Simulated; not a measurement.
# NiBr2, PBE with spin-orbit coupling: a self-consistent calculation at fixed positions

Program: an electronic-structure code (development build), plane waves with its own PAW datasets. The cell is a known structure type with other elements put in, at an estimated volume. It was generated, and needn't be a real material.

## Input

Lengths are in Å, energies in eV and positions fractional. Keys for the starting density, mixing and convergence are left out.

```yaml
crystal:
  lattice:
    - [1.850874, 3.205807, 0.0]
    - [-1.850874, 3.205807, 0.0]
    - [0.0, -2.137202, 5.832202]
  atoms:
    - { symbol: Ni, position: [0.0, 0.0, 0.0], spin: 2, spin_axis: [0.0, -0.34407, 0.93894] }
    - { symbol: Br, position: [0.25, 0.25, 0.75] }
    - { symbol: Br, position: [0.75, 0.75, 0.25] }
kpoints:
  mp_grid: { grid: [6, 6, 3], shift: [0.0, 0.0, 0.5] }
magnetization:
  noncollinear: true
  spin_orbit: true
scf:
  occupations: { method: cold, width: 0.0346 }
hamiltonian:
  pseudopotentials: { kind: paw_fr }
  xc: pbe
basis:
  ecutwfc: 420
```

## Result

- Free energy: -11408.1695 eV per cell, -3802.7232 eV per atom (its zero depends on the PAW datasets)
- Energy extrapolated to zero smearing: -11408.1695 eV per cell
- Valence electrons: 32
- k-points at the start of the run: 34
- Spin: spinor wavefunctions
- Total spin moment of the cell: about (0.0, -0.7, 1.9) μB

Electrons near each atom are the smooth valence density's integral over a sphere (radii in Å: Ni 1.38, Br 1.40). The spheres may overlap, only waves up to 11 Å⁻¹ are summed, and the values aren't ionic charges. The spin moments are the program's own, under a smooth weight round each atom that overlaps its neighbours', so an atom can show some of a neighbour's spin and they needn't add up to the total.

| Atom | Electrons | Spin moment (x, y, z), μB |
|---|---|---|
| Ni 1 | 17.19 | 0.00, -0.47, 1.28 |
| Br 2 | 6.08 | 0.00, -0.07, 0.19 |
| Br 3 | 6.08 | 0.00, -0.07, 0.19 |

Long-wave Fourier components of the smooth valence density, as its integral over the cell times exp(-iG·r), in electrons:

| h k l | d, Å | Re | Im |
|---|---|---|---|
| 0 0 1 | 5.832 | 16.4 | 0.00 |
| 0 1 0 | 3.153 | 13.8 | 0.00 |
| 1 0 0 | 3.153 | 13.8 | 0.00 |
| 1 1 -1 | 3.153 | 13.8 | 0.00 |
| 1 1 0 | 3.010 | 7.79 | 0.00 |
| 0 1 -1 | 3.010 | 7.79 | 0.00 |
| 1 0 -1 | 3.010 | 7.79 | 0.00 |
| 0 0 2 | 2.916 | 7.96 | 0.00 |
| 0 1 1 | 2.586 | 16.5 | 0.00 |
| 1 0 1 | 2.586 | 16.5 | 0.00 |
| 1 1 -2 | 2.586 | 16.5 | 0.00 |
| 1 1 1 | 2.364 | 11.8 | 0.00 |
| 0 1 -2 | 2.364 | 11.8 | 0.00 |
| 1 0 -2 | 2.364 | 11.8 | 0.00 |

This state isn't known to be the ground state.
